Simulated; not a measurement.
# LaCuGa3, HSE06: a self-consistent calculation at fixed positions

Program: an electronic-structure code (development build), plane waves with its own PAW datasets. The cell matches entry 4344611 of the Crystallography Open Database, at 1.020 times its volume per atom.

## Input

Lengths are in Å, energies in eV and positions fractional. Keys for the starting density, mixing and convergence are left out.

```yaml
crystal:
  lattice:
    - [0.0, 4.311714, 0.0]
    - [4.311714, 0.0, 0.0]
    - [2.155857, 2.155857, -5.258263]
  atoms:
    - { symbol: La, position: [0.1336, 0.1336, 0.7328] }
    - { symbol: Cu, position: [0.5204, 0.5204, 0.9592], spin: 1.0 }
    - { symbol: Ga, position: [0.8827, 0.3827, 0.2346] }
    - { symbol: Ga, position: [0.3827, 0.8827, 0.2346] }
    - { symbol: Ga, position: [0.7515, 0.7515, 0.497] }
kpoints:
  mp_grid: { grid: [3, 3, 2], shift: [0, 0, 0] }
magnetization:
  spin_polarized: true
scf:
  occupations: { method: fermi_dirac }
hamiltonian:
  pseudopotentials: { kind: paw }
  xc: hse06
basis:
  ecutwfc: 420
```

## Result

The hybrid ran on the mesh above. Its free energy and density were then corrected to a 5×5×4 mesh, by adding the change that a PBE run showed between the two meshes.

- Free energy: -24231.9719 eV per cell, -4846.3944 eV per atom (its zero depends on the PAW datasets)
- Valence electrons: 69
- k-points at the start of the run: 8
- Spin: collinear, with every site's spin moment under 0.01 μB

Electrons near each atom are the smooth valence density's integral over a sphere (radii in Å: La 1.40, Cu 1.40, Ga 1.40). The spheres may overlap, only waves up to 11 Å⁻¹ are summed, and the values aren't ionic charges.

| Atom | Electrons |
|---|---|
| La 1 | 8.13 |
| Cu 2 | 18.65 |
| Ga 3 | 12.10 |
| Ga 4 | 12.10 |
| Ga 5 | 12.25 |

Long-wave Fourier components of the smooth valence density, as its integral over the cell times exp(-iG·r), in electrons:

| h k l | d, Å | Re | Im |
|---|---|---|---|
| 0 0 1 | 5.258 | 6.80 | -10.8 |
| 0 1 0 | 3.989 | -12.1 | 8.11 |
| 0 1 1 | 3.989 | -12.1 | -8.12 |
| 1 0 0 | 3.989 | -12.1 | 8.11 |
| 1 0 1 | 3.989 | -12.1 | -8.12 |
| 1 1 1 | 3.049 | 9.51 | 0.00 |
| 1 -1 0 | 3.049 | 9.49 | 0.00 |
| 0 1 2 | 2.720 | -15.8 | 5.27 |
| 0 1 -1 | 2.720 | -15.8 | -5.27 |
| 1 0 2 | 2.720 | -15.8 | 5.27 |
| 1 0 -1 | 2.720 | -15.8 | -5.27 |
| 1 1 0 | 2.638 | 2.85 | -23.1 |
| 1 1 2 | 2.638 | 2.86 | 23.1 |
| 1 -1 1 | 2.638 | 2.85 | 23.1 |

This state isn't known to be the ground state.
